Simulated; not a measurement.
# CeN, a composed functional: a self-consistent calculation at fixed positions

Program: an electronic-structure code (development build), plane waves with its own PAW datasets. The cell is a known structure type with other elements put in, at an estimated volume. It was generated, and needn't be a real material.

## Input

Lengths are in Å, energies in eV and positions fractional. Keys for the starting density, mixing and convergence are left out.

```yaml
crystal:
  lattice:
    - [0.0, 2.580771, 2.580771]
    - [2.580771, 0.0, 2.580771]
    - [2.580771, 2.580771, 0.0]
  atoms:
    - { symbol: Ce, position: [0.0, 0.0, 0.0] }
    - { symbol: "N", position: [0.5, 0.5, 0.5] }
kpoints:
  mp_grid: { grid: [4, 4, 4], shift: [0, 0, 0] }
magnetization:
  spin_polarized: false
scf:
  occupations: { method: fermi_dirac, width: 0.0534 }
hamiltonian:
  pseudopotentials: { kind: paw }
  xc: { preset: r2scan0, exx: 0.101 }
basis:
  ecutwfc: 500
```

## Result

The hybrid ran on the mesh above. Its free energy and density were then corrected to a 6×6×6 mesh, by adding the change that an r2SCAN run showed between the two meshes.

- Free energy: -6976.9060 eV per cell, -3488.4530 eV per atom (its zero depends on the PAW datasets)
- Valence electrons: 17
- k-points at the start of the run: 8
- Spin: not polarised

Electrons near each atom are the smooth valence density's integral over a sphere (radii in Å: Ce 1.40, N 1.02). The spheres may overlap, only waves up to 11 Å⁻¹ are summed, and the values aren't ionic charges.

| Atom | Electrons |
|---|---|
| Ce 1 | 9.29 |
| N 2 | 4.78 |

Long-wave Fourier components of the smooth valence density, as its integral over the cell times exp(-iG·r), in electrons:

| h k l | d, Å | Re | Im |
|---|---|---|---|
| 0 0 1 | 2.980 | 0.96 | 0.00 |
| 0 1 0 | 2.980 | 0.96 | 0.00 |
| 1 0 0 | 2.980 | 0.96 | 0.00 |
| 1 1 1 | 2.980 | 0.96 | 0.00 |
| 0 1 1 | 2.581 | 6.34 | 0.00 |
| 1 0 1 | 2.581 | 6.34 | 0.00 |
| 1 1 0 | 2.581 | 6.34 | 0.00 |
| 1 2 1 | 1.825 | 2.47 | 0.00 |
| 2 1 1 | 1.825 | 2.47 | 0.00 |
| 0 1 -1 | 1.825 | 2.47 | 0.00 |
| 1 0 -1 | 1.825 | 2.47 | 0.00 |
| 1 1 2 | 1.825 | 2.47 | 0.00 |
| 1 -1 0 | 1.825 | 2.47 | 0.00 |
| 0 1 2 | 1.556 | -1.13 | 0.00 |

This state isn't known to be the ground state.
